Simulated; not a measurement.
# BrBiLa2, BLYP: a self-consistent calculation at fixed positions

Program: an electronic-structure code (development build), plane waves with its own PAW datasets. The cell is a known structure type with other elements put in, then strained and with its atoms displaced. It was generated, and needn't be a real material.

## Input

Lengths are in Å, energies in eV and positions fractional. Keys for the starting density, mixing and convergence are left out.

```yaml
crystal:
  lattice:
    - [2.104282, 3.726764, 0.015411]
    - [-2.122604, 3.737342, -0.012384]
    - [0.057929, -2.484777, 8.179236]
  atoms:
    - { symbol: Br, position: [0.970513, 0.047908, 0.045712] }
    - { symbol: Bi, position: [0.550213, 0.46978, 0.484652] }
    - { symbol: La, position: [0.266088, 0.200625, 0.736063] }
    - { symbol: La, position: [0.722877, 0.759748, 0.272923] }
kpoints:
  mp_grid: { grid: [5, 5, 3], shift: [0.5, 0.0, 0.5] }
magnetization:
  spin_polarized: false
scf:
  occupations: { method: gaussian, width: 0.2145 }
  lower_state_search: "off"
hamiltonian:
  pseudopotentials: { kind: paw }
  xc: blyp
basis:
  ecutwfc: 420
```

## Result

- Free energy: -27761.6518 eV per cell, -6940.4129 eV per atom (its zero depends on the PAW datasets)
- Energy extrapolated to zero smearing: -27761.6232 eV per cell
- Valence electrons: 44
- k-points at the start of the run: 38
- Spin: not polarised

Electrons near each atom are the smooth valence density's integral over a sphere (radii in Å: Br 1.40, Bi 1.40, La 1.40). The spheres may overlap, only waves up to 11 Å⁻¹ are summed, and the values aren't ionic charges.

| Atom | Electrons |
|---|---|
| Br 1 | 6.16 |
| Bi 2 | 13.26 |
| La 3 | 8.24 |
| La 4 | 8.37 |

Long-wave Fourier components of the smooth valence density, as its integral over the cell times exp(-iG·r), in electrons:

| h k l | d, Å | Re | Im |
|---|---|---|---|
| 0 0 1 | 8.180 | -9.94 | -3.01 |
| 0 0 2 | 4.090 | 2.04 | 0.28 |
| 1 1 -1 | 3.689 | -4.90 | 2.87 |
| 0 1 0 | 3.639 | -3.81 | -2.66 |
| 1 0 0 | 3.636 | -6.83 | 3.71 |
| 1 1 0 | 3.571 | 2.89 | -3.27 |
| 0 1 -1 | 3.541 | 2.95 | -0.73 |
| 1 0 -1 | 3.505 | 2.00 | -2.64 |
| 1 1 -2 | 3.187 | 19.4 | 0.60 |
| 1 0 1 | 3.166 | 20.2 | -2.08 |
| 0 1 1 | 3.144 | 18.8 | 1.41 |
| 1 1 1 | 2.972 | -3.89 | -0.69 |
| 0 1 -2 | 2.963 | -4.69 | 0.84 |
| 1 0 -2 | 2.923 | -1.93 | 5.90 |

This state isn't known to be the ground state.
